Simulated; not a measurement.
# Zn4Ce2, r2SCAN: a self-consistent calculation at fixed positions

Program: an electronic-structure code (development build), plane waves with its own PAW datasets. The cell is a crystal's, with a point defect. It was generated, and needn't be a real material.

## Input

Lengths are in Å, energies in eV and positions fractional. Keys for the starting density, mixing and convergence are left out.

```yaml
crystal:
  lattice:
    - [-2.377006, 3.865357, 3.844831]
    - [4.74929, -0.002017, -0.000888]
    - [2.373721, 3.865432, -3.846935]
  atoms:
    - { symbol: Zn, position: [0.237937, 0.148803, 0.923339] }
    - { symbol: Ce, position: [0.600634, 0.121921, 0.281336] }
    - { symbol: Zn, position: [0.742644, 0.836506, 0.092864] }
    - { symbol: Zn, position: [0.36859, 0.79555, 0.733873] }
    - { symbol: Ce, position: [0.798724, 0.573645, 0.706756] }
    - { symbol: Zn, position: [0.238507, 0.510049, 0.313154] }
kpoints:
  mp_grid: { grid: [4, 5, 4], shift: [0.0, 0.0, 0.0] }
magnetization:
  spin_polarized: false
scf:
  occupations: { method: tetrahedron }
  lower_state_search: standard
hamiltonian:
  pseudopotentials: { kind: paw }
  xc: r2scan
basis:
  ecutwfc: 500
```

## Result

- Free energy: -26480.1644 eV per cell, -4413.3607 eV per atom (its zero depends on the PAW datasets)
- Valence electrons: 72
- k-points at the start of the run: 42
- Spin: not polarised

Electrons near each atom are the smooth valence density's integral over a sphere (radii in Å: Zn 1.40, Ce 1.40). The spheres may overlap, only waves up to 11 Å⁻¹ are summed, and the values aren't ionic charges.

| Atom | Electrons |
|---|---|
| Zn 1 | 11.18 |
| Ce 2 | 9.53 |
| Zn 3 | 11.44 |
| Zn 4 | 11.28 |
| Ce 5 | 9.30 |
| Zn 6 | 11.05 |

Long-wave Fourier components of the smooth valence density, as the integral over the cell of the density times exp(-iG·r), in electrons:

| h k l | d, Å | Re | Im |
|---|---|---|---|
| 0 0 1 | 5.454 | 9.11 | -0.38 |
| 1 0 0 | 5.451 | -10.6 | -4.97 |
| 1 -1 0 | 4.048 | 0.64 | 6.66 |
| 0 1 1 | 4.045 | 5.46 | -0.18 |
| 1 -1 -1 | 4.042 | 0.93 | -1.80 |
| 0 1 0 | 4.040 | 2.76 | 8.81 |
| 1 0 1 | 3.865 | 6.90 | 2.05 |
| 1 0 -1 | 3.845 | -4.59 | 1.21 |
| 1 -1 1 | 2.794 | 25.0 | -4.81 |
| 2 -1 0 | 2.794 | 14.2 | 1.51 |
| 0 1 2 | 2.793 | 23.1 | -11.4 |
| 1 1 1 | 2.792 | 14.6 | -0.52 |
| 2 -1 -1 | 2.788 | -17.2 | -2.73 |
| 0 1 -1 | 2.788 | 15.7 | -4.54 |

This state isn't known to be the ground state. Spin polarisation was switched off, and a magnetic state may lie much lower.
